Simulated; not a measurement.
# HgSnCu2S4, PBE: a self-consistent calculation at fixed positions

Program: an electronic-structure code (development build), plane waves with its own PAW datasets. The cell is strained, with displaced atoms. It was generated, and needn't be a real material.

## Input

Lengths are in Å, energies in eV and positions fractional. Keys for the starting density, mixing and convergence are left out.

```yaml
crystal:
  lattice:
    - [0.005764, 5.650207, 0.000801]
    - [5.617995, 0.005764, 0.010959]
    - [2.801215, 2.827206, -5.526638]
  atoms:
    - { symbol: Hg, position: [0.997557, 0.002046, 0.99685] }
    - { symbol: Sn, position: [0.497279, 0.496128, 0.005615] }
    - { symbol: Cu, position: [0.242372, 0.752268, 0.497288] }
    - { symbol: Cu, position: [0.74701, 0.245206, 0.505264] }
    - { symbol: S, position: [0.603308, 0.604119, 0.276542] }
    - { symbol: S, position: [0.397586, 0.876092, 0.727478] }
    - { symbol: S, position: [0.116802, 0.123231, 0.27155] }
    - { symbol: S, position: [0.873801, 0.399513, 0.734704] }
kpoints:
  mp_grid: { grid: [4, 4, 3], shift: [0.0, 0.5, 0.0] }
magnetization:
  spin_polarized: false
scf:
  occupations: { method: fermi_dirac }
  lower_state_search: "off"
hamiltonian:
  pseudopotentials: { kind: paw }
  xc: pbe
basis:
  ecutwfc: 420
```

## Result

- Free energy: -36698.5561 eV per cell, -4587.3195 eV per atom (its zero depends on the PAW datasets)
- Energy extrapolated to zero smearing: -36698.5509 eV per cell
- Valence electrons: 96
- k-points at the start of the run: 24
- Spin: not polarised

Electrons near each atom are the smooth valence density's integral over a sphere (radii in Å: Hg 1.40, Sn 1.40, Cu 1.40, S 1.32). The spheres may overlap, only waves up to 11 Å⁻¹ are summed, and the values aren't ionic charges.

| Atom | Electrons |
|---|---|
| Hg 1 | 18.58 |
| Sn 2 | 12.32 |
| Cu 3 | 18.56 |
| Cu 4 | 18.55 |
| S 5 | 5.38 |
| S 6 | 5.38 |
| S 7 | 5.40 |
| S 8 | 5.41 |

Long-wave Fourier components of the smooth valence density, as its integral over the cell times exp(-iG·r), in electrons:

| h k l | d, Å | Re | Im |
|---|---|---|---|
| 0 0 1 | 5.532 | -8.73 | 0.26 |
| 1 0 0 | 5.033 | 5.37 | 0.29 |
| 1 0 1 | 5.032 | 3.73 | 0.58 |
| 0 1 0 | 5.017 | 5.54 | -0.37 |
| 0 1 1 | 5.002 | 4.81 | -0.09 |
| 1 1 1 | 3.988 | -7.46 | -1.01 |
| 1 -1 0 | 3.980 | -7.40 | -0.40 |
| 1 1 0 | 3.240 | 52.0 | -10.0 |
| 1 -1 1 | 3.235 | 51.8 | -10.9 |
| 1 1 2 | 3.231 | 52.1 | 12.8 |
| 1 -1 -1 | 3.227 | 51.4 | 12.9 |
| 1 0 -1 | 3.089 | 5.60 | -0.34 |
| 0 1 -1 | 3.089 | 3.75 | -1.00 |
| 1 0 2 | 3.088 | 6.65 | 1.12 |

This state isn't known to be the ground state.
